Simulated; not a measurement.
# Cl2F6Rb2Sb2, r2SCAN: a self-consistent calculation at fixed positions

Program: an electronic-structure code (development build), plane waves with its own PAW datasets. The cell is a known structure type with other elements put in, then strained and with its atoms displaced. It was generated, and needn't be a real material.

## Input

Lengths are in Å, energies in eV and positions fractional. Keys for the starting density, mixing and convergence are left out.

```yaml
crystal:
  lattice:
    - [7.549238, -0.086192, -0.013797]
    - [-1.076933, 4.410991, 0.012855]
    - [-2.960359, -2.399253, 7.998744]
  atoms:
    - { symbol: Cl, position: [0.750601, 0.423296, 0.065252] }
    - { symbol: Cl, position: [0.246769, 0.519517, 0.923718] }
    - { symbol: F, position: [0.440382, 0.388798, 0.327836] }
    - { symbol: F, position: [0.568377, 0.593163, 0.691117] }
    - { symbol: Rb, position: [0.683114, 0.032291, 0.340411] }
    - { symbol: Rb, position: [0.315817, 0.017975, 0.667317] }
    - { symbol: Sb, position: [0.168294, 0.329475, 0.24193] }
    - { symbol: Sb, position: [0.83158, 0.658573, 0.78435] }
    - { symbol: F, position: [0.116959, 0.278551, 0.408189] }
    - { symbol: F, position: [0.878789, 0.703891, 0.580379] }
    - { symbol: F, position: [0.214843, 0.736663, 0.310212] }
    - { symbol: F, position: [0.768491, 0.266379, 0.697273] }
kpoints:
  mp_grid: { grid: [3, 4, 3], shift: [0.0, 0.5, 0.5] }
magnetization:
  spin_polarized: false
scf:
  occupations: { method: fermi_dirac, width: 0.038 }
  lower_state_search: "off"
hamiltonian:
  pseudopotentials: { kind: paw }
  xc: r2scan
basis:
  ecutwfc: 500
```

## Result

- Free energy: -26588.0418 eV per cell, -2215.6701 eV per atom (its zero depends on the PAW datasets)
- Energy extrapolated to zero smearing: -26588.0418 eV per cell
- Valence electrons: 104
- k-points at the start of the run: 18
- Spin: not polarised

Electrons near each atom are the smooth valence density's integral over a sphere (radii in Å: Cl 1.28, F 0.96, Rb 1.40, Sb 1.40). The spheres may overlap, only waves up to 11 Å⁻¹ are summed, and the values aren't ionic charges.

| Atom | Electrons |
|---|---|
| Cl 1 | 6.19 |
| Cl 2 | 6.19 |
| F 3 | 6.81 |
| F 4 | 6.85 |
| Rb 5 | 7.45 |
| Rb 6 | 7.46 |
| Sb 7 | 14.67 |
| Sb 8 | 14.27 |
| F 9 | 6.94 |
| F 10 | 6.75 |
| F 11 | 6.89 |
| F 12 | 6.94 |

Long-wave Fourier components of the smooth valence density, as its integral over the cell times exp(-iG·r), in electrons:

| h k l | d, Å | Re | Im |
|---|---|---|---|
| 0 0 1 | 7.999 | -14.6 | 0.37 |
| 1 0 0 | 6.714 | 6.67 | 0.57 |
| 1 0 -1 | 6.587 | 27.9 | 3.03 |
| 1 0 1 | 4.361 | -25.2 | 0.32 |
| 0 1 -1 | 4.269 | 12.6 | 2.93 |
| 1 -1 0 | 4.262 | 8.62 | -2.80 |
| 1 0 -2 | 4.258 | -10.2 | -0.07 |
| 0 1 0 | 4.211 | -23.0 | -4.63 |
| 0 0 2 | 4.000 | -30.4 | 5.72 |
| 1 -1 1 | 3.827 | 19.4 | 1.36 |
| 1 -1 -1 | 3.700 | -27.8 | -0.60 |
| 2 0 -1 | 3.655 | 19.3 | 2.56 |
| 0 1 -2 | 3.438 | 3.65 | 3.67 |
| 1 1 -1 | 3.413 | -9.71 | 0.15 |

This state isn't known to be the ground state.
